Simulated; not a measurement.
# Pb2CrCl4, PBE: a self-consistent calculation at fixed positions

Program: an electronic-structure code (development build), plane waves with its own PAW datasets. The cell is a known structure type with other elements put in, then strained and with its atoms displaced. It was generated, and needn't be a real material.

## Input

Lengths are in Å, energies in eV and positions fractional. Keys for the starting density, mixing and convergence are left out.

```yaml
crystal:
  lattice:
    - [0.008634, 4.87556, -0.000735]
    - [4.885854, 0.008634, 0.014848]
    - [2.424477, 2.443225, -7.452793]
  atoms:
    - { symbol: Pb, position: [0.427809, 0.36426, 0.244497] }
    - { symbol: Pb, position: [0.620193, 0.633079, 0.72504] }
    - { symbol: Cr, position: [0.996119, 0.984536, 0.009631] }
    - { symbol: Cl, position: [0.663955, 0.146977, 0.6823] }
    - { symbol: Cl, position: [0.147092, 0.648845, 0.704646] }
    - { symbol: Cl, position: [0.33926, 0.836071, 0.304375] }
    - { symbol: Cl, position: [0.88826, 0.336755, 0.322673] }
kpoints:
  mp_grid: { grid: [4, 4, 3], shift: [0.0, 0.5, 0.5] }
magnetization:
  spin_polarized: false
scf:
  occupations: { method: fermi_dirac }
  lower_state_search: "off"
hamiltonian:
  pseudopotentials: { kind: paw }
  xc: pbe
basis:
  ecutwfc: 420
```

## Result

- Free energy: -31503.2504 eV per cell, -4500.4643 eV per atom (its zero depends on the PAW datasets)
- Energy extrapolated to zero smearing: -31502.9614 eV per cell
- Valence electrons: 70
- k-points at the start of the run: 24
- Spin: not polarised

Electrons near each atom are the smooth valence density's integral over a sphere (radii in Å: Pb 1.40, Cr 1.40, Cl 1.28). The spheres may overlap, only waves up to 11 Å⁻¹ are summed, and the values aren't ionic charges.

| Atom | Electrons |
|---|---|
| Pb 1 | 12.15 |
| Pb 2 | 12.22 |
| Cr 3 | 12.58 |
| Cl 4 | 6.37 |
| Cl 5 | 6.38 |
| Cl 6 | 6.33 |
| Cl 7 | 6.34 |

Long-wave Fourier components of the smooth valence density, as its integral over the cell times exp(-iG·r), in electrons:

| h k l | d, Å | Re | Im |
|---|---|---|---|
| 0 0 1 | 7.460 | 2.18 | -0.73 |
| 0 1 0 | 4.652 | -2.38 | 1.03 |
| 0 1 1 | 4.635 | -3.30 | -0.29 |
| 1 0 1 | 4.635 | -1.14 | -0.88 |
| 1 0 0 | 4.634 | -3.74 | 2.12 |
| 0 0 2 | 3.730 | -20.1 | -4.13 |
| 0 1 -1 | 3.496 | 23.3 | 1.39 |
| 1 0 2 | 3.482 | 25.3 | 2.56 |
| 1 0 -1 | 3.481 | 20.7 | -1.88 |
| 0 1 2 | 3.475 | 22.6 | 0.15 |
| 1 1 1 | 3.457 | 10.2 | 0.36 |
| 1 -1 0 | 3.445 | 9.82 | -1.56 |
| 1 1 0 | 3.142 | 16.2 | 0.91 |
| 1 -1 1 | 3.133 | 11.2 | -1.97 |

This state isn't known to be the ground state.
